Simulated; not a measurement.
# IrCd2Sr3O6, a composed functional: a self-consistent calculation at fixed positions

Program: an electronic-structure code (development build), plane waves with its own PAW datasets. The cell is a known structure type with other elements put in, at an estimated volume. It was generated, and needn't be a real material.

## Input

Lengths are in Å, energies in eV and positions fractional. Keys for the starting density, mixing and convergence are left out.

```yaml
crystal:
  lattice:
    - [2.970561, 5.131733, 0.0]
    - [2.970561, -5.131733, 0.0]
    - [2.036421, 0.0, -5.610243]
  atoms:
    - { symbol: Ir, position: [0.0, 0.0, 0.0] }
    - { symbol: Cd, position: [0.66744, 0.33256, 0.0] }
    - { symbol: Cd, position: [0.33256, 0.66744, 0.0] }
    - { symbol: Sr, position: [0.5, 0.5, 0.5] }
    - { symbol: Sr, position: [0.8322, 0.1678, 0.5] }
    - { symbol: Sr, position: [0.1678, 0.8322, 0.5] }
    - { symbol: O, position: [0.6362, 0.9292, 0.2153] }
    - { symbol: O, position: [0.0708, 0.3638, 0.7847] }
    - { symbol: O, position: [0.3638, 0.0708, 0.7847] }
    - { symbol: O, position: [0.9292, 0.6362, 0.2153] }
    - { symbol: O, position: [0.7788, 0.7788, 0.7946] }
    - { symbol: O, position: [0.2212, 0.2212, 0.2054] }
kpoints:
  mp_grid: { grid: [4, 4, 3], shift: [0.0, 0.0, 0.5] }
magnetization:
  spin_polarized: false
scf:
  occupations: { method: methfessel_paxton, width: 0.1796 }
  lower_state_search: "off"
hamiltonian:
  pseudopotentials: { kind: paw }
  xc:
    exchange: { pbe: { weight: 1.0, kappa: 0.521, mu: 0.2525 } }
    correlation: lda
basis:
  ecutwfc: 420
```

## Result

- Free energy: -42959.1925 eV per cell, -3579.9327 eV per atom (its zero depends on the PAW datasets)
- Energy extrapolated to zero smearing: -42959.1937 eV per cell
- Valence electrons: 123
- k-points at the start of the run: 17
- Spin: not polarised

Electrons near each atom are the smooth valence density's integral over a sphere (radii in Å: Ir 1.40, Cd 1.40, Sr 1.40, O 0.95). The spheres may overlap, only waves up to 11 Å⁻¹ are summed, and the values aren't ionic charges.

| Atom | Electrons |
|---|---|
| Ir 1 | 16.13 |
| Cd 2 | 18.72 |
| Cd 3 | 18.72 |
| Sr 4 | 8.23 |
| Sr 5 | 8.22 |
| Sr 6 | 8.22 |
| O 7 | 5.68 |
| O 8 | 5.68 |
| O 9 | 5.68 |
| O 10 | 5.68 |
| O 11 | 5.68 |
| O 12 | 5.68 |

Long-wave Fourier components of the smooth valence density, as its integral over the cell times exp(-iG·r), in electrons:

| h k l | d, Å | Re | Im |
|---|---|---|---|
| 0 0 1 | 5.610 | 34.5 | 0.00 |
| 1 -1 0 | 5.132 | 1.44 | 0.00 |
| 0 1 0 | 4.905 | 1.45 | 0.00 |
| 1 0 0 | 4.905 | 1.45 | 0.00 |
| 0 1 1 | 4.404 | 0.22 | 0.00 |
| 1 0 1 | 4.404 | 0.22 | 0.00 |
| 1 -1 1 | 3.787 | -1.98 | 0.00 |
| 1 -1 -1 | 3.787 | -1.98 | 0.00 |
| 0 1 -1 | 3.243 | -4.51 | 0.00 |
| 1 0 -1 | 3.243 | -4.51 | 0.00 |
| 1 1 1 | 2.930 | 20.6 | 0.00 |
| 1 -2 0 | 2.917 | 20.8 | 0.00 |
| 2 -1 0 | 2.917 | 20.8 | 0.00 |
| 0 1 2 | 2.828 | -7.16 | 0.00 |

This state isn't known to be the ground state.
